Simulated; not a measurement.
# Cs2AuCl4, r2SCAN50: a self-consistent calculation at fixed positions

Program: an electronic-structure code (development build), plane waves with its own PAW datasets. The cell is a known structure type with other elements put in, at an estimated volume. It was generated, and needn't be a real material.

## Input

Lengths are in Å, energies in eV and positions fractional. Keys for the starting density, mixing and convergence are left out.

```yaml
crystal:
  lattice:
    - [7.525934, 0.0, 0.0]
    - [0.0, 7.525934, 0.0]
    - [0.0, 0.0, 4.748692]
  atoms:
    - { symbol: Cs, position: [0.0, 0.5, 0.5] }
    - { symbol: Cs, position: [0.5, 0.0, 0.5] }
    - { symbol: Au, position: [0.0, 0.0, 0.0] }
    - { symbol: Cl, position: [0.221, 0.221, 0.0] }
    - { symbol: Cl, position: [0.779, 0.221, 0.0] }
    - { symbol: Cl, position: [0.779, 0.779, 0.0] }
    - { symbol: Cl, position: [0.221, 0.779, 0.0] }
kpoints:
  mp_grid: { grid: [2, 2, 2], shift: [0, 0, 0] }
magnetization:
  spin_polarized: false
scf:
  occupations: { method: fermi_dirac, width: 0.0482 }
hamiltonian:
  pseudopotentials: { kind: paw }
  xc: r2scan50
basis:
  ecutwfc: 500
```

## Result

The hybrid ran on the mesh above. Its free energy and density were then corrected to a 3×3×4 mesh, by adding the change that an r2SCAN run showed between the two meshes.

- Free energy: -28873.0015 eV per cell, -4124.7145 eV per atom (its zero depends on the PAW datasets)
- Valence electrons: 65
- k-points at the start of the run: 6
- Spin: not polarised

Electrons near each atom are the smooth valence density's integral over a sphere (radii in Å: Cs 1.40, Au 1.40, Cl 1.28). The spheres may overlap, only waves up to 11 Å⁻¹ are summed, and the values aren't ionic charges.

| Atom | Electrons |
|---|---|
| Cs 1 | 6.68 |
| Cs 2 | 6.68 |
| Au 3 | 17.98 |
| Cl 4 | 6.27 |
| Cl 5 | 6.27 |
| Cl 6 | 6.27 |
| Cl 7 | 6.27 |

Long-wave Fourier components of the smooth valence density, as its integral over the cell times exp(-iG·r), in electrons:

| h k l | d, Å | Re | Im |
|---|---|---|---|
| 0 1 0 | 7.526 | 22.0 | 0.00 |
| 1 0 0 | 7.526 | 22.0 | 0.00 |
| 1 1 0 | 5.322 | 4.56 | 0.00 |
| 1 -1 0 | 5.322 | 4.56 | 0.00 |
| 0 0 1 | 4.749 | 26.1 | 0.00 |
| 0 1 1 | 4.016 | 17.7 | 0.00 |
| 0 1 -1 | 4.016 | 17.7 | 0.00 |
| 1 0 1 | 4.016 | 17.7 | 0.00 |
| 1 0 -1 | 4.016 | 17.7 | 0.00 |
| 0 2 0 | 3.763 | 5.22 | 0.00 |
| 2 0 0 | 3.763 | 5.22 | 0.00 |
| 1 1 1 | 3.543 | 21.7 | 0.00 |
| 1 1 -1 | 3.543 | 21.7 | 0.00 |
| 1 -1 1 | 3.543 | 21.7 | 0.00 |

This state isn't known to be the ground state.
